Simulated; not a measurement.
# Li2Hg2, r2SCAN: a self-consistent calculation at fixed positions

Program: an electronic-structure code (development build), plane waves with its own PAW datasets. The cell is a known structure type with other elements put in, at an estimated volume, with no exact symmetry. It was generated, and needn't be a real material.

## Input

Lengths are in Å, energies in eV and positions fractional. Keys for the starting density, mixing and convergence are left out.

```yaml
crystal:
  lattice:
    - [3.22575701, -0.08224607, -3.32872944]
    - [0.0333727, 3.33558647, 0.11561877]
    - [3.24261375, 0.14899147, 3.34558719]
  atoms:
    - { symbol: Li, position: [0.014691, 0.03982, 0.012452] }
    - { symbol: Li, position: [0.521159, 0.982218, 0.525094] }
    - { symbol: Hg, position: [0.004771, 0.507232, 0.474823] }
    - { symbol: Hg, position: [0.487619, 0.422962, 0.963548] }
kpoints:
  mp_grid: { grid: [4, 5, 4], shift: [0.0, 0.0, 0.0] }
magnetization:
  spin_polarized: false
scf:
  occupations: { method: tetrahedron }
  lower_state_search: "off"
hamiltonian:
  pseudopotentials: { kind: paw }
  xc: r2scan
basis:
  ecutwfc: 500
```

## Result

- Free energy: -28067.1789 eV per cell, -7016.7947 eV per atom (its zero depends on the PAW datasets)
- Valence electrons: 46
- k-points at the start of the run: 42
- Spin: not polarised

Electrons near each atom are the smooth valence density's integral over a sphere (radii in Å: Li 1.40, Hg 1.40). The spheres may overlap, only waves up to 11 Å⁻¹ are summed, and the values aren't ionic charges.

| Atom | Electrons |
|---|---|
| Li 1 | 2.82 |
| Li 2 | 2.79 |
| Hg 3 | 18.62 |
| Hg 4 | 18.64 |

Long-wave Fourier components of the smooth valence density, as the integral over the cell of the density times exp(-iG·r), in electrons:

| h k l | d, Å | Re | Im |
|---|---|---|---|
| 0 0 1 | 4.650 | -0.20 | 1.32 |
| 1 0 0 | 4.631 | 0.06 | -1.66 |
| 1 0 -1 | 3.331 | -22.8 | 4.62 |
| 0 1 0 | 3.329 | -21.7 | -5.99 |
| 1 0 1 | 3.234 | -22.1 | -6.65 |
| 0 1 1 | 2.791 | 2.71 | -6.85 |
| 1 -1 0 | 2.747 | -0.92 | -4.06 |
| 1 1 0 | 2.661 | -1.80 | 6.26 |
| 0 1 -1 | 2.630 | 0.17 | -5.79 |
| 1 -1 -1 | 2.441 | 21.4 | -7.24 |
| 1 1 1 | 2.343 | 19.4 | 6.75 |
| 0 0 2 | 2.325 | 20.8 | 6.49 |
| 2 0 0 | 2.316 | 22.0 | 0.20 |
| 1 -1 1 | 2.297 | 21.6 | -0.53 |

This state isn't known to be the ground state.
